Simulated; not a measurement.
# B2O6Li2Cd2, r2SCAN: a self-consistent calculation at fixed positions

Program: an electronic-structure code (development build), plane waves with its own PAW datasets. The cell is a known structure type with other elements put in, at an estimated volume, with no exact symmetry. It was generated, and needn't be a real material.

## Input

Lengths are in Å, energies in eV and positions fractional. Keys for the starting density, mixing and convergence are left out.

```yaml
crystal:
  lattice:
    - [1.92201445, 3.93624178, 2.56565843]
    - [5.9151244, 0.00455863, -0.00732743]
    - [-0.02554316, 0.12723028, -5.1371353]
  atoms:
    - { symbol: B, position: [0.181102, 0.691655, 0.936102] }
    - { symbol: B, position: [0.828292, 0.280174, 0.074664] }
    - { symbol: O, position: [0.364293, 0.835657, 0.842429] }
    - { symbol: O, position: [0.646637, 0.160032, 0.133338] }
    - { symbol: O, position: [0.246598, 0.684924, 0.196624] }
    - { symbol: O, position: [0.731242, 0.289568, 0.777192] }
    - { symbol: Li, position: [0.410708, 0.345895, 0.346506] }
    - { symbol: Li, position: [0.584418, 0.648453, 0.666209] }
    - { symbol: Cd, position: [0.108836, 0.277227, 0.716438] }
    - { symbol: Cd, position: [0.827926, 0.755348, 0.240405] }
    - { symbol: O, position: [0.106375, 0.299408, 0.334638] }
    - { symbol: O, position: [0.973462, 0.682935, 0.718557] }
kpoints:
  mp_grid: { grid: [5, 4, 4], shift: [0.5, 0.5, 0.5] }
magnetization:
  spin_polarized: false
scf:
  occupations: { method: fermi_dirac }
  lower_state_search: "off"
hamiltonian:
  pseudopotentials: { kind: paw }
  xc: r2scan
basis:
  ecutwfc: 500
```

## Result

- Free energy: -20675.7010 eV per cell, -1722.9751 eV per atom (its zero depends on the PAW datasets)
- Energy extrapolated to zero smearing: -20675.7010 eV per cell
- Valence electrons: 88
- k-points at the start of the run: 40
- Spin: not polarised

Electrons near each atom are the smooth valence density's integral over a sphere (radii in Å: B 1.15, O 0.95, Li 1.40, Cd 1.40). The spheres may overlap, only waves up to 11 Å⁻¹ are summed, and the values aren't ionic charges.

| Atom | Electrons |
|---|---|
| B 1 | 6.81 |
| B 2 | 4.81 |
| O 3 | 5.75 |
| O 4 | 5.82 |
| O 5 | 6.11 |
| O 6 | 5.95 |
| Li 7 | 4.81 |
| Li 8 | 3.94 |
| Cd 9 | 19.08 |
| Cd 10 | 18.93 |
| O 11 | 5.94 |
| O 12 | 6.21 |

Long-wave Fourier components of the smooth valence density, as its integral over the cell times exp(-iG·r), in electrons:

| h k l | d, Å | Re | Im |
|---|---|---|---|
| 0 1 0 | 5.336 | -7.97 | -0.30 |
| 0 0 1 | 4.372 | 3.93 | 1.04 |
| 1 0 -1 | 4.274 | -22.0 | -0.46 |
| 1 1 0 | 4.180 | -16.7 | 0.58 |
| 1 0 0 | 3.997 | 19.4 | 1.56 |
| 0 1 1 | 3.828 | 24.2 | 2.97 |
| 1 1 -1 | 3.818 | -13.2 | 0.91 |
| 0 1 -1 | 3.062 | -13.1 | 8.19 |
| 1 -1 -1 | 2.999 | -4.65 | 5.26 |
| 1 2 0 | 2.861 | -12.4 | -0.77 |
| 1 -1 0 | 2.690 | 2.78 | 5.89 |
| 0 2 0 | 2.668 | -43.4 | 2.72 |
| 1 1 1 | 2.578 | 27.1 | 6.15 |
| 1 0 -2 | 2.569 | -21.5 | 0.64 |

This state isn't known to be the ground state.
